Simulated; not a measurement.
# Tb6Pd4, PBE +U: a self-consistent calculation at fixed positions

Program: an electronic-structure code (development build), plane waves with its own PAW datasets. The cell is a known structure type with other elements put in, at an estimated volume. It was generated, and needn't be a real material.

## Input

Lengths are in Å, energies in eV and positions fractional. Keys for the starting density, mixing and convergence are left out.

```yaml
crystal:
  lattice:
    - [3.68699214, 3.68699214, 0.0]
    - [5.53048771, 1.84349557, -8.27936951]
    - [1.84349557, 5.53048771, -8.27936951]
  atoms:
    - { symbol: Tb, position: [0.3, 0.1, 0.1], spin: 6.0 }
    - { symbol: Tb, position: [0.8, 0.6, 0.6], spin: 6.0 }
    - { symbol: Tb, position: [0.2, 0.4, 0.4], spin: 6.0 }
    - { symbol: Tb, position: [0.7, 0.9, 0.9], spin: 6.0 }
    - { symbol: Pd, position: [0.4, 0.8, 0.8], spin: 1.0 }
    - { symbol: Pd, position: [0.9, 0.3, 0.3], spin: 1.0 }
    - { symbol: Pd, position: [0.1, 0.7, 0.7], spin: 1.0 }
    - { symbol: Pd, position: [0.6, 0.2, 0.2], spin: 1.0 }
    - { symbol: Tb, position: [0.0, 0.0, 0.0], spin: 6.0 }
    - { symbol: Tb, position: [0.5, 0.5, 0.5], spin: 6.0 }
kpoints:
  mp_grid: { grid: [4, 4, 4], shift: [0.5, 0.5, 0.5] }
magnetization:
  spin_polarized: true
scf:
  occupations: { method: fermi_dirac }
hamiltonian:
  pseudopotentials: { kind: paw }
  xc: pbe
  hubbard:
    projectors: all-electron-ortho-atomic
    sites: [{ species: Tb, l: f, u_eff: 3.59 }]
basis:
  ecutwfc: 420
```

## Result

- Free energy: -87552.6725 eV per cell, -8755.2672 eV per atom (its zero depends on the PAW datasets)
- Energy extrapolated to zero smearing: -87552.4971 eV per cell
- Valence electrons: 186
- k-points at the start of the run: 14
- Spin: collinear
- Total spin moment of the cell: about 39.1 μB

Electrons near each atom are the smooth valence density's integral over a sphere (radii in Å: Tb 1.40, Pd 1.40). The spheres may overlap, only waves up to 11 Å⁻¹ are summed, and the values aren't ionic charges. The spin moments are the program's own, from other spheres that don't overlap.

| Atom | Electrons | Spin moment, μB |
|---|---|---|
| Tb 1 | 16.86 | 6.21 |
| Tb 2 | 16.86 | 6.21 |
| Tb 3 | 16.86 | 6.21 |
| Tb 4 | 16.86 | 6.21 |
| Pd 5 | 17.11 | 0.03 |
| Pd 6 | 17.11 | 0.03 |
| Pd 7 | 17.11 | 0.03 |
| Pd 8 | 17.11 | 0.03 |
| Tb 9 | 17.08 | 6.32 |
| Tb 10 | 17.08 | 6.32 |

Long-wave Fourier components of the smooth valence density, as its integral over the cell times exp(-iG·r), in electrons:

| h k l | d, Å | Re | Im |
|---|---|---|---|
| 0 1 1 | 8.279 | 1.83 | 0.00 |
| 0 2 2 | 4.140 | 0.19 | 0.00 |
| 1 0 1 | 3.599 | 0.34 | 0.00 |
| 1 1 0 | 3.599 | 0.34 | 0.00 |
| 1 2 1 | 3.599 | 0.34 | 0.00 |
| 1 1 2 | 3.599 | 0.34 | 0.00 |
| 1 0 -1 | 3.066 | -0.83 | 0.00 |
| 1 2 3 | 3.066 | -0.83 | 0.00 |
| 1 3 2 | 3.066 | -0.83 | 0.00 |
| 1 -1 0 | 3.066 | -0.83 | 0.00 |
| 0 3 3 | 2.760 | 0.82 | 0.00 |
| 0 1 -1 | 2.607 | 102 | 0.00 |
| 2 2 2 | 2.607 | 102 | 0.00 |
| 0 0 2 | 2.487 | -0.09 | 0.00 |

A later search on this cell and these settings reached a lower state, so the state above isn't the ground state. An open f shell has many self-consistent states, and a run often ends in a higher one.
